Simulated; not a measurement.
# Ca2Ni2Gd2H2, r2SCAN: a self-consistent calculation at fixed positions

Program: an electronic-structure code (development build), plane waves with its own PAW datasets. The cell is a known structure type with other elements put in, at an estimated volume. It was generated, and needn't be a real material.

## Input

Lengths are in Å, energies in eV and positions fractional. Keys for the starting density, mixing and convergence are left out.

```yaml
crystal:
  lattice:
    - [4.250065, 0.0, 0.0]
    - [0.0, 4.250065, 0.0]
    - [0.0, 0.0, 8.24264]
  atoms:
    - { symbol: Ca, position: [0.25, 0.25, 0.1507] }
    - { symbol: Ca, position: [0.75, 0.75, 0.8493] }
    - { symbol: Ni, position: [0.75, 0.25, 0.5] }
    - { symbol: Ni, position: [0.25, 0.75, 0.5] }
    - { symbol: Gd, position: [0.25, 0.25, 0.6605] }
    - { symbol: Gd, position: [0.75, 0.75, 0.3395] }
    - { symbol: H, position: [0.75, 0.25, 0.0] }
    - { symbol: H, position: [0.25, 0.75, 0.0] }
kpoints:
  mp_grid: { grid: [4, 4, 3], shift: [0.0, 0.0, 0.0] }
magnetization:
  spin_polarized: false
scf:
  occupations: { method: gaussian, width: 0.0217 }
hamiltonian:
  pseudopotentials: { kind: paw }
  xc: r2scan
basis:
  ecutwfc: 500
```

## Result

- Free energy: -34041.5864 eV per cell, -4255.1983 eV per atom (its zero depends on the PAW datasets)
- Energy extrapolated to zero smearing: -34041.5833 eV per cell
- Valence electrons: 94
- k-points at the start of the run: 26 (the crystal's symmetry wasn't imposed)
- Spin: not polarised

Electrons near each atom are the smooth valence density's integral over a sphere (radii in Å: Ca 1.40, Ni 1.38, Gd 1.40, H 0.66). The spheres may overlap, only waves up to 11 Å⁻¹ are summed, and the values aren't ionic charges.

| Atom | Electrons |
|---|---|
| Ca 1 | 8.44 |
| Ca 2 | 8.44 |
| Ni 3 | 17.87 |
| Ni 4 | 17.87 |
| Gd 5 | 16.25 |
| Gd 6 | 16.25 |
| H 7 | 0.62 |
| H 8 | 0.62 |

Long-wave Fourier components of the smooth valence density, as its integral over the cell times exp(-iG·r), in electrons:

| h k l | d, Å | Re | Im |
|---|---|---|---|
| 0 0 1 | 8.243 | -39.9 | 0.00 |
| 0 0 2 | 4.121 | 17.0 | 0.00 |
| 0 1 1 | 3.777 | 10.3 | 0.00 |
| 0 1 -1 | 3.777 | -10.3 | 0.00 |
| 1 0 1 | 3.777 | 10.3 | 0.00 |
| 1 0 -1 | 3.777 | -10.3 | 0.00 |
| 1 1 0 | 3.005 | -3.37 | -0.03 |
| 1 -1 0 | 3.005 | 3.37 | -0.03 |
| 0 1 2 | 2.959 | -29.3 | 0.01 |
| 0 1 -2 | 2.959 | 29.3 | -0.01 |
| 1 0 2 | 2.959 | -29.3 | 0.00 |
| 1 0 -2 | 2.959 | 29.3 | 0.00 |
| 1 1 1 | 2.823 | -20.5 | 0.01 |
| 1 1 -1 | 2.823 | -20.5 | 0.01 |

This state isn't known to be the ground state.
